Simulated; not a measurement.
# Sr, PBE: a self-consistent calculation at fixed positions

Program: an electronic-structure code (development build), plane waves with its own PAW datasets. The system is an isolated atom, molecule or cluster in a periodic box.

## Input

Lengths are in Å, energies in eV and positions fractional. Keys for the starting density, mixing and convergence are left out.

```yaml
crystal:
  lattice:
    - [9.255463, 0.0, 0.0]
    - [0.0, 8.410298, 0.0]
    - [0.0, 0.0, 5.57093]
  atoms:
    - { symbol: Sr, position: [0.771406, 0.927852, 0.886708] }
kpoints:
  mp_grid: { grid: [1, 1, 1], shift: [0.0, 0.0, 0.0] }
magnetization:
  spin_polarized: false
scf:
  occupations: { method: fermi_dirac }
  lower_state_search: "off"
hamiltonian:
  pseudopotentials: { kind: paw }
  xc: pbe
basis:
  ecutwfc: 420
```

## Result

- Free energy: -3543.6355 eV per cell, -3543.6355 eV per atom (its zero depends on the PAW datasets)
- Energy extrapolated to zero smearing: -3543.6355 eV per cell
- Valence electrons: 10
- k-points at the start of the run: 1
- Spin: not polarised

Electrons near each atom are the smooth valence density's integral over a sphere (radii in Å: Sr 1.40). The spheres may overlap, only waves up to 11 Å⁻¹ are summed, and the values aren't ionic charges.

| Atom | Electrons |
|---|---|
| Sr 1 | 7.85 |

Long-wave Fourier components of the smooth valence density, as its integral over the cell times exp(-iG·r), in electrons:

| h k l | d, Å | Re | Im |
|---|---|---|---|
| 1 0 0 | 9.255 | 1.19 | 8.76 |
| 0 1 0 | 8.410 | 7.73 | 3.77 |
| 1 1 0 | 6.224 | -2.44 | 7.39 |
| 1 -1 0 | 6.224 | 4.32 | 6.48 |
| 0 0 1 | 5.571 | 5.31 | 4.58 |
| 1 0 1 | 4.773 | -3.57 | 5.48 |
| 1 0 -1 | 4.773 | 4.89 | 4.33 |
| 0 1 1 | 4.644 | 2.54 | 5.91 |
| 0 1 -1 | 4.644 | 6.22 | -1.65 |
| 2 0 0 | 4.628 | -6.48 | 1.79 |
| 0 2 0 | 4.205 | 3.88 | 4.96 |
| 1 1 1 | 4.151 | -5.17 | 3.10 |
| 1 1 -1 | 4.151 | 2.31 | 5.57 |
| 1 -1 1 | 4.151 | -0.75 | 5.98 |

This state isn't known to be the ground state.
